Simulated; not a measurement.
# Pd2Tl4, r2SCAN: a self-consistent calculation at fixed positions

Program: an electronic-structure code (development build), plane waves with its own PAW datasets. The cell is a known structure type with other elements put in, then strained and with its atoms displaced. It was generated, and needn't be a real material.

## Input

Lengths are in Å, energies in eV and positions fractional. Keys for the starting density, mixing and convergence are left out.

```yaml
crystal:
  lattice:
    - [0.045468, -0.019581, 5.450933]
    - [3.404878, -3.344909, 2.765337]
    - [3.398315, 3.383814, -2.709599]
  atoms:
    - { symbol: Pd, position: [0.214538, 0.998504, 0.00717] }
    - { symbol: Pd, position: [0.710509, 0.018089, 0.970326] }
    - { symbol: Tl, position: [0.652247, 0.492201, 0.816474] }
    - { symbol: Tl, position: [0.18561, 0.166599, 0.52776] }
    - { symbol: Tl, position: [0.321143, 0.500834, 0.174719] }
    - { symbol: Tl, position: [0.846828, 0.816984, 0.500631] }
kpoints:
  mp_grid: { grid: [4, 4, 4], shift: [0.0, 0.5, 0.0] }
magnetization:
  spin_polarized: true
scf:
  occupations: { method: gaussian, width: 0.0581 }
hamiltonian:
  pseudopotentials: { kind: paw }
  xc: r2scan
basis:
  ecutwfc: 500
```

## Result

- Free energy: -59806.2478 eV per cell, -9967.7080 eV per atom (its zero depends on the PAW datasets)
- Energy extrapolated to zero smearing: -59806.2464 eV per cell
- Valence electrons: 88
- k-points at the start of the run: 32
- Spin: collinear, with every site's spin moment under 0.01 μB

Electrons near each atom are the smooth valence density's integral over a sphere (radii in Å: Pd 1.40, Tl 1.40). The spheres may overlap, only waves up to 11 Å⁻¹ are summed, and the values aren't ionic charges.

| Atom | Electrons |
|---|---|
| Pd 1 | 17.42 |
| Pd 2 | 17.47 |
| Tl 3 | 11.38 |
| Tl 4 | 11.42 |
| Tl 5 | 11.36 |
| Tl 6 | 11.37 |

Long-wave Fourier components of the smooth valence density, as its integral over the cell times exp(-iG·r), in electrons:

| h k l | d, Å | Re | Im |
|---|---|---|---|
| 0 0 1 | 4.804 | 18.7 | 4.10 |
| 0 1 0 | 4.749 | 19.3 | -1.53 |
| 1 1 0 | 4.288 | 0.82 | 1.80 |
| 1 1 -1 | 4.245 | 3.75 | 0.11 |
| 1 0 -1 | 4.219 | 2.95 | 1.20 |
| 1 0 0 | 4.215 | -0.76 | -1.76 |
| 0 1 1 | 3.401 | 13.3 | 0.39 |
| 0 1 -1 | 3.354 | 9.70 | -4.20 |
| 2 1 -1 | 2.725 | 4.58 | -6.08 |
| 1 1 1 | 2.673 | 18.0 | 0.19 |
| 1 2 0 | 2.662 | -16.2 | -0.55 |
| 1 0 -2 | 2.647 | 23.8 | 1.32 |
| 1 0 1 | 2.644 | -19.2 | -1.22 |
| 1 1 -2 | 2.642 | -10.8 | -0.97 |

This state isn't known to be the ground state.
